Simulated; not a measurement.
# Nd2Se2, PBE: a self-consistent calculation at fixed positions

Program: an electronic-structure code (development build), plane waves with its own PAW datasets. The cell matches entry 9008691 of the Crystallography Open Database, at 0.999 times its volume per atom.

## Input

Lengths are in Å, energies in eV and positions fractional. Keys for the starting density, mixing and convergence are left out.

```yaml
crystal:
  lattice:
    - [2.8932312, 2.8932312, 5.7864624]
    - [5.7864624, 2.8932312, 2.8932312]
    - [2.8932312, 5.7864624, 2.8932312]
  atoms:
    - { symbol: Nd, position: [0.0, 0.0, 0.0], spin: 3.0 }
    - { symbol: Nd, position: [0.5, 0.5, 0.5], spin: 3.0 }
    - { symbol: Se, position: [0.25, 0.25, 0.25], spin: 0.0 }
    - { symbol: Se, position: [0.75, 0.75, 0.75], spin: 0.0 }
kpoints:
  mp_grid: { grid: [5, 5, 5], shift: [0.0, 0.0, 0.0] }
magnetization:
  spin_polarized: true
scf:
  occupations: { method: fermi_dirac }
hamiltonian:
  pseudopotentials: { kind: paw }
  xc: pbe
basis:
  ecutwfc: 420
```

## Result

- Free energy: -25607.8256 eV per cell, -6401.9564 eV per atom (its zero depends on the PAW datasets)
- Energy extrapolated to zero smearing: -25607.6932 eV per cell
- Valence electrons: 60
- k-points at the start of the run: 63 (the crystal's symmetry wasn't imposed)
- Spin: collinear
- Total spin moment of the cell: about 7.2 μB

Electrons near each atom are the smooth valence density's integral over a sphere (radii in Å: Nd 1.40, Se 1.40). The spheres may overlap, only waves up to 11 Å⁻¹ are summed, and the values aren't ionic charges. The spin moments are the program's own, from other spheres that don't overlap.

| Atom | Electrons | Spin moment, μB |
|---|---|---|
| Nd 1 | 11.64 | 3.35 |
| Nd 2 | 11.64 | 3.35 |
| Se 3 | 15.26 | -0.04 |
| Se 4 | 15.26 | -0.04 |

Long-wave Fourier components of the smooth valence density, as its integral over the cell times exp(-iG·r), in electrons:

| h k l | d, Å | Re | Im |
|---|---|---|---|
| 0 1 1 | 3.341 | -8.36 | 0.00 |
| 1 0 1 | 3.341 | -8.36 | 0.00 |
| 1 1 0 | 3.341 | -8.36 | 0.00 |
| 2 2 2 | 3.341 | -8.37 | 0.00 |
| 1 1 2 | 2.893 | 34.0 | 0.00 |
| 2 1 1 | 2.893 | 34.0 | 0.00 |
| 1 2 1 | 2.893 | 34.0 | 0.00 |
| 0 1 -1 | 2.046 | 22.7 | 0.00 |
| 1 0 -1 | 2.046 | 22.7 | 0.00 |
| 1 -1 0 | 2.046 | 22.7 | 0.00 |
| 3 2 3 | 2.046 | 22.7 | 0.00 |
| 3 3 2 | 2.046 | 22.7 | 0.00 |
| 2 3 3 | 2.046 | 22.7 | 0.00 |
| 0 0 2 | 1.745 | -9.06 | 0.00 |

This state isn't known to be the ground state. An open f shell has many self-consistent states, and a run often ends in a higher one.
